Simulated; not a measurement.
# Sr4Mo2Mg2O12, PBEsol: a self-consistent calculation at fixed positions

Program: an electronic-structure code (development build), plane waves with its own PAW datasets. The cell is a slab in vacuum. It was generated, and needn't be a real material.

## Input

Lengths are in Å, energies in eV and positions fractional. Keys for the starting density, mixing and convergence are left out.

```yaml
crystal:
  lattice:
    - [5.605081, 0.0, 0.0]
    - [2.852836, 4.808667, 0.0]
    - [0.0, 0.0, 25.97679168]
  atoms:
    - { symbol: Sr, position: [0.210807, 0.108129, 0.39542357] }
    - { symbol: Sr, position: [0.798554, 0.720696, 0.56384394] }
    - { symbol: Sr, position: [0.429678, 0.451393, 0.47275] }
    - { symbol: Sr, position: [0.271659, 0.994562, 0.64841247] }
    - { symbol: Mo, position: [0.817431, 0.78803, 0.42778812] }
    - { symbol: Mo, position: [0.457047, 0.427612, 0.6029499] }
    - { symbol: Mg, position: [0.478693, 0.457801, 0.33995581] }
    - { symbol: Mg, position: [0.133138, 0.068647, 0.51718615] }
    - { symbol: O, position: [0.458036, 0.913329, 0.46305236] }
    - { symbol: O, position: [0.180126, 0.58522, 0.64678452] }
    - { symbol: O, position: [0.167287, 0.5719, 0.3858647] }
    - { symbol: O, position: [0.839236, 0.23409, 0.56906112] }
    - { symbol: O, position: [0.008444, 0.846735, 0.4803526] }
    - { symbol: O, position: [0.638146, 0.520986, 0.66004419] }
    - { symbol: O, position: [0.638525, 0.658838, 0.37794452] }
    - { symbol: O, position: [0.280524, 0.362508, 0.55585008] }
    - { symbol: O, position: [0.649596, 0.156851, 0.39021569] }
    - { symbol: O, position: [0.333305, 0.771687, 0.56837732] }
    - { symbol: O, position: [0.96072, 0.372162, 0.46404444] }
    - { symbol: O, position: [0.639515, 0.038833, 0.63877421] }
kpoints:
  mp_grid: { grid: [4, 4, 1], shift: [0.0, 0.5, 0.0] }
magnetization:
  spin_polarized: false
scf:
  occupations: { method: fermi_dirac }
hamiltonian:
  pseudopotentials: { kind: paw }
  xc: pbesol
basis:
  ecutwfc: 420
efield:
  axis: 3
  dipole_correction: true
```

## Result

- Free energy: -34330.7346 eV per cell, -1716.5367 eV per atom (its zero depends on the PAW datasets)
- Energy extrapolated to zero smearing: -34330.6019 eV per cell
- Valence electrons: 160
- k-points at the start of the run: 8
- Spin: not polarised

Electrons near each atom are the smooth valence density's integral over a sphere (radii in Å: Sr 1.40, Mo 1.40, Mg 1.40, O 0.95). The spheres may overlap, only waves up to 11 Å⁻¹ are summed, and the values aren't ionic charges.

| Atom | Electrons |
|---|---|
| Sr 1 | 8.35 |
| Sr 2 | 8.13 |
| Sr 3 | 8.17 |
| Sr 4 | 8.23 |
| Mo 5 | 13.20 |
| Mo 6 | 14.28 |
| Mg 7 | 9.49 |
| Mg 8 | 10.02 |
| O 9 | 5.72 |
| O 10 | 5.69 |
| O 11 | 5.68 |
| O 12 | 5.66 |
| O 13 | 5.76 |
| O 14 | 5.52 |
| O 15 | 5.66 |
| O 16 | 5.86 |
| O 17 | 5.65 |
| O 18 | 5.79 |
| O 19 | 5.64 |
| O 20 | 5.59 |

Long-wave Fourier components of the smooth valence density, as the integral over the cell of the density times exp(-iG·r), in electrons:

| h k l | d, Å | Re | Im |
|---|---|---|---|
| 0 0 1 | 25.977 | -129 | 5.24 |
| 0 0 2 | 12.988 | 58.1 | -4.66 |
| 0 0 3 | 8.659 | 8.94 | -1.93 |
| 0 0 4 | 6.494 | -37.9 | 8.59 |
| 0 0 5 | 5.195 | 27.6 | -9.02 |
| 1 1 0 | 4.865 | 7.88 | 6.14 |
| 1 0 0 | 4.821 | -16.0 | -8.79 |
| 0 1 0 | 4.809 | -11.0 | 4.42 |
| 1 1 1 | 4.782 | -1.08 | 0.78 |
| 1 1 -1 | 4.782 | -6.70 | -9.07 |
| 1 0 1 | 4.740 | 12.9 | 4.82 |
| 1 0 -1 | 4.740 | 2.21 | 9.65 |
| 0 1 1 | 4.728 | 7.17 | -2.44 |
| 0 1 -1 | 4.728 | 3.68 | -5.47 |

This state isn't known to be the ground state.
